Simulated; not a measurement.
# Cu2Tm2As4, PBE: a self-consistent calculation at fixed positions

Program: an electronic-structure code (development build), plane waves with its own PAW datasets. The cell is a known structure type with other elements put in, then strained and with its atoms displaced. It was generated, and needn't be a real material.

## Input

Lengths are in Å, energies in eV and positions fractional. Keys for the starting density, mixing and convergence are left out.

```yaml
crystal:
  lattice:
    - [3.909235, 0.003643, 0.003084]
    - [0.003643, 3.897257, 0.003197]
    - [0.007822, 0.008107, 9.895432]
  atoms:
    - { symbol: Cu, position: [0.770939, 0.246977, 0.51708] }
    - { symbol: Cu, position: [0.22502, 0.777179, 0.512194] }
    - { symbol: Tm, position: [0.247556, 0.272098, 0.272769] }
    - { symbol: Tm, position: [0.758136, 0.775271, 0.780983] }
    - { symbol: As, position: [0.821605, 0.23629, 0.978041] }
    - { symbol: As, position: [0.281593, 0.760135, 0.99624] }
    - { symbol: As, position: [0.765495, 0.761741, 0.340503] }
    - { symbol: As, position: [0.304631, 0.223419, 0.690789] }
kpoints:
  mp_grid: { grid: [5, 5, 2], shift: [0.0, 0.5, 0.5] }
magnetization:
  spin_polarized: false
scf:
  occupations: { method: fermi_dirac }
  lower_state_search: "off"
hamiltonian:
  pseudopotentials: { kind: paw }
  xc: pbe
basis:
  ecutwfc: 420
```

## Result

- Free energy: -58502.2226 eV per cell, -7312.7778 eV per atom (its zero depends on the PAW datasets)
- Energy extrapolated to zero smearing: -58501.8641 eV per cell
- Valence electrons: 144
- k-points at the start of the run: 25
- Spin: not polarised

Electrons near each atom are the smooth valence density's integral over a sphere (radii in Å: Cu 1.40, Tm 1.40, As 1.40). The spheres may overlap, only waves up to 11 Å⁻¹ are summed, and the values aren't ionic charges.

| Atom | Electrons |
|---|---|
| Cu 1 | 18.58 |
| Cu 2 | 18.59 |
| Tm 3 | 20.92 |
| Tm 4 | 21.07 |
| As 5 | 14.06 |
| As 6 | 14.00 |
| As 7 | 14.26 |
| As 8 | 14.22 |

Long-wave Fourier components of the smooth valence density, as its integral over the cell times exp(-iG·r), in electrons:

| h k l | d, Å | Re | Im |
|---|---|---|---|
| 0 0 1 | 9.895 | -20.0 | 6.81 |
| 0 0 2 | 4.948 | 6.88 | 13.7 |
| 1 0 0 | 3.909 | 5.79 | -0.19 |
| 0 1 0 | 3.897 | 7.96 | -0.06 |
| 1 0 1 | 3.638 | -17.5 | -0.15 |
| 1 0 -1 | 3.634 | 15.5 | 5.56 |
| 0 1 1 | 3.628 | -13.8 | 10.7 |
| 0 1 -1 | 3.624 | 10.7 | -2.43 |
| 0 0 3 | 3.299 | 9.09 | 8.34 |
| 1 0 2 | 3.070 | -10.9 | 6.07 |
| 1 0 -2 | 3.065 | 25.9 | -1.85 |
| 0 1 2 | 3.064 | -13.7 | 3.75 |
| 0 1 -2 | 3.059 | 18.6 | 4.33 |
| 1 1 0 | 2.763 | -2.22 | 0.64 |

This state isn't known to be the ground state.
